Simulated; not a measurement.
# Li2N2Br6, PBE: a self-consistent calculation at fixed positions

Program: an electronic-structure code (development build), plane waves with its own PAW datasets. The cell is a known structure type with other elements put in, then strained and with its atoms displaced. It was generated, and needn't be a real material.

## Input

Lengths are in Å, energies in eV and positions fractional. Keys for the starting density, mixing and convergence are left out.

```yaml
crystal:
  lattice:
    - [2.702483, -6.074606, -0.051066]
    - [-0.040613, 3.575902, -5.419024]
    - [8.062829, -0.039684, 0.033641]
  atoms:
    - { symbol: Li, position: [0.972703, 0.021416, 0.033525] }
    - { symbol: Li, position: [0.962602, 0.461493, 0.554496] }
    - { symbol: "N", position: [0.545021, 0.790312, 0.723158] }
    - { symbol: "N", position: [0.534086, 0.338903, 0.24133] }
    - { symbol: Br, position: [0.000995, 0.764947, 0.735486] }
    - { symbol: Br, position: [0.491398, 0.211557, 0.743445] }
    - { symbol: Br, position: [0.987288, 0.271881, 0.780758] }
    - { symbol: Br, position: [0.046528, 0.225282, 0.197042] }
    - { symbol: Br, position: [0.491485, 0.769598, 0.195928] }
    - { symbol: Br, position: [0.988657, 0.723046, 0.252301] }
kpoints:
  mp_grid: { grid: [4, 4, 3], shift: [0.0, 0.5, 0.0] }
magnetization:
  spin_polarized: false
scf:
  occupations: { method: fermi_dirac }
  lower_state_search: "off"
hamiltonian:
  pseudopotentials: { kind: paw }
  xc: pbe
basis:
  ecutwfc: 420
```

## Result

- Free energy: -17865.4369 eV per cell, -1786.5437 eV per atom (its zero depends on the PAW datasets)
- Energy extrapolated to zero smearing: -17865.1289 eV per cell
- Valence electrons: 58
- k-points at the start of the run: 24
- Spin: not polarised

Electrons near each atom are the smooth valence density's integral over a sphere (radii in Å: Li 1.40, N 1.02, Br 1.40). The spheres may overlap, only waves up to 11 Å⁻¹ are summed, and the values aren't ionic charges.

| Atom | Electrons |
|---|---|
| Li 1 | 3.60 |
| Li 2 | 2.90 |
| N 3 | 4.00 |
| N 4 | 4.00 |
| Br 5 | 5.87 |
| Br 6 | 5.86 |
| Br 7 | 5.92 |
| Br 8 | 6.02 |
| Br 9 | 5.85 |
| Br 10 | 5.81 |

Long-wave Fourier components of the smooth valence density, as its integral over the cell times exp(-iG·r), in electrons:

| h k l | d, Å | Re | Im |
|---|---|---|---|
| 0 0 1 | 7.129 | 3.80 | 0.82 |
| 1 0 1 | 5.548 | -0.61 | -0.27 |
| 1 -1 0 | 5.494 | 0.72 | 0.48 |
| 0 1 0 | 5.455 | 0.48 | -0.32 |
| 1 0 0 | 5.093 | 6.24 | 1.81 |
| 1 -1 1 | 5.024 | 5.72 | -0.30 |
| 0 1 1 | 4.955 | 6.42 | 0.57 |
| 1 0 2 | 3.898 | 2.62 | 0.35 |
| 0 1 -1 | 3.898 | 2.64 | -3.81 |
| 1 -1 -1 | 3.893 | 3.83 | 7.95 |
| 0 0 2 | 3.564 | -23.3 | -7.76 |
| 1 0 -1 | 3.451 | 2.17 | -0.96 |
| 1 -1 2 | 3.420 | 2.70 | 1.84 |
| 0 1 2 | 3.386 | 2.35 | -1.60 |

This state isn't known to be the ground state.
